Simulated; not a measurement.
# Na5FeO6, a composed functional: a self-consistent calculation at fixed positions

Program: an electronic-structure code (development build), plane waves with its own PAW datasets. The cell is a known structure type with other elements put in, then strained and with its atoms displaced. It was generated, and needn't be a real material.

## Input

Lengths are in Å, energies in eV and positions fractional. Keys for the starting density, mixing and convergence are left out.

```yaml
crystal:
  lattice:
    - [2.872123, 4.388045, -0.089691]
    - [2.835684, -4.364308, -0.002279]
    - [2.10218, 0.060795, -5.246161]
  atoms:
    - { symbol: Na, position: [0.67103, 0.337824, 0.013582] }
    - { symbol: Na, position: [0.301095, 0.686435, 0.014217] }
    - { symbol: Na, position: [0.833611, 0.169452, 0.483779] }
    - { symbol: Na, position: [0.143421, 0.814418, 0.536907] }
    - { symbol: Na, position: [0.490671, 0.500785, 0.471642] }
    - { symbol: Fe, position: [0.994788, 0.984641, 0.971416] }
    - { symbol: O, position: [0.650464, 0.942337, 0.180262] }
    - { symbol: O, position: [0.053172, 0.392917, 0.806436] }
    - { symbol: O, position: [0.354717, 0.094306, 0.746842] }
    - { symbol: O, position: [0.935014, 0.692846, 0.213571] }
    - { symbol: O, position: [0.794341, 0.792961, 0.764081] }
    - { symbol: O, position: [0.228153, 0.235575, 0.189142] }
kpoints:
  mp_grid: { grid: [4, 4, 4], shift: [0.0, 0.0, 0.0] }
magnetization:
  spin_polarized: false
scf:
  occupations: { method: fermi_dirac }
  lower_state_search: "off"
hamiltonian:
  pseudopotentials: { kind: paw }
  xc:
    exchange: { pbe: { weight: 1.0, kappa: 0.783, mu: 0.1665 } }
    correlation: lda
basis:
  ecutwfc: 420
```

## Result

- Free energy: -15368.6813 eV per cell, -1280.7234 eV per atom (its zero depends on the PAW datasets)
- Energy extrapolated to zero smearing: -15368.4845 eV per cell
- Valence electrons: 97
- k-points at the start of the run: 36
- Spin: not polarised

Electrons near each atom are the smooth valence density's integral over a sphere (radii in Å: Na 1.40, Fe 1.40, O 0.95). The spheres may overlap, only waves up to 11 Å⁻¹ are summed, and the values aren't ionic charges.

| Atom | Electrons |
|---|---|
| Na 1 | 9.09 |
| Na 2 | 8.88 |
| Na 3 | 8.54 |
| Na 4 | 8.90 |
| Na 5 | 8.67 |
| Fe 6 | 17.36 |
| O 7 | 5.64 |
| O 8 | 5.59 |
| O 9 | 5.64 |
| O 10 | 5.70 |
| O 11 | 5.62 |
| O 12 | 5.54 |

Long-wave Fourier components of the smooth valence density, as its integral over the cell times exp(-iG·r), in electrons:

| h k l | d, Å | Re | Im |
|---|---|---|---|
| 0 0 1 | 5.211 | 14.2 | 1.46 |
| 1 0 0 | 4.511 | 14.0 | 0.34 |
| 0 1 0 | 4.511 | 10.7 | 2.55 |
| 1 -1 0 | 4.375 | 10.1 | -2.82 |
| 1 0 1 | 4.192 | 11.4 | 5.10 |
| 0 1 1 | 4.129 | 7.23 | 4.07 |
| 1 -1 1 | 3.384 | 6.55 | -0.42 |
| 1 -1 -1 | 3.318 | 0.66 | 0.14 |
| 0 1 -1 | 2.971 | 5.84 | -2.13 |
| 1 0 -1 | 2.948 | 3.33 | -4.63 |
| 1 1 1 | 2.831 | 3.16 | -0.32 |
| 1 0 2 | 2.689 | -1.33 | 4.09 |
| 0 1 2 | 2.656 | 4.06 | -2.58 |
| 1 1 0 | 2.632 | 20.0 | 7.17 |

This state isn't known to be the ground state.
